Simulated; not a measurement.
# F6CrCs2, PBEsol: a self-consistent calculation at fixed positions

Program: an electronic-structure code (development build), plane waves with its own PAW datasets. The cell is strained, with displaced atoms. It was generated, and needn't be a real material.

## Input

Lengths are in Å, energies in eV and positions fractional. Keys for the starting density, mixing and convergence are left out.

```yaml
crystal:
  lattice:
    - [0.002119, 4.473785, 4.482957]
    - [4.480843, 0.008956, 4.476119]
    - [4.488138, 4.474242, 0.001662]
  atoms:
    - { symbol: F, position: [0.777659, 0.203065, 0.198749] }
    - { symbol: F, position: [0.178016, 0.815788, 0.206767] }
    - { symbol: F, position: [0.188192, 0.808437, 0.802568] }
    - { symbol: F, position: [0.784917, 0.211287, 0.807399] }
    - { symbol: F, position: [0.199345, 0.183366, 0.799176] }
    - { symbol: F, position: [0.813408, 0.789574, 0.180621] }
    - { symbol: Cr, position: [0.991663, 0.98454, 0.012697] }
    - { symbol: Cs, position: [0.23841, 0.244141, 0.255543] }
    - { symbol: Cs, position: [0.765899, 0.761204, 0.735841] }
kpoints:
  mp_grid: { grid: [4, 4, 4], shift: [0.0, 0.0, 0.0] }
magnetization:
  spin_polarized: false
scf:
  occupations: { method: tetrahedron }
  lower_state_search: "off"
hamiltonian:
  pseudopotentials: { kind: paw }
  xc: pbesol
basis:
  ecutwfc: 420
```

## Result

- Free energy: -19329.9675 eV per cell, -2147.7742 eV per atom (its zero depends on the PAW datasets)
- Valence electrons: 74
- k-points at the start of the run: 36
- Spin: not polarised

Electrons near each atom are the smooth valence density's integral over a sphere (radii in Å: F 0.96, Cr 1.40, Cs 1.40). The spheres may overlap, only waves up to 11 Å⁻¹ are summed, and the values aren't ionic charges.

| Atom | Electrons |
|---|---|
| F 1 | 6.71 |
| F 2 | 6.76 |
| F 3 | 6.75 |
| F 4 | 6.70 |
| F 5 | 6.71 |
| F 6 | 6.78 |
| Cr 7 | 16.56 |
| Cs 8 | 6.68 |
| Cs 9 | 6.69 |

Long-wave Fourier components of the smooth valence density, as its integral over the cell times exp(-iG·r), in electrons:

| h k l | d, Å | Re | Im |
|---|---|---|---|
| 1 1 1 | 5.175 | 23.7 | 1.49 |
| 0 0 1 | 5.172 | 23.9 | -0.75 |
| 1 0 0 | 5.171 | 25.1 | 1.33 |
| 0 1 0 | 5.161 | 24.9 | 0.82 |
| 0 1 1 | 4.483 | 15.6 | 0.72 |
| 1 1 0 | 4.479 | 16.2 | 2.82 |
| 1 0 1 | 4.470 | 15.8 | 0.45 |
| 1 0 -1 | 3.170 | 9.54 | 2.61 |
| 1 1 2 | 3.169 | 9.58 | 1.98 |
| 1 2 1 | 3.167 | 9.80 | -1.67 |
| 2 1 1 | 3.167 | 9.40 | 1.47 |
| 1 -1 0 | 3.162 | 9.43 | -4.89 |
| 0 1 -1 | 3.161 | 9.58 | 1.17 |
| 0 1 2 | 2.704 | 7.33 | 0.23 |

This state isn't known to be the ground state.
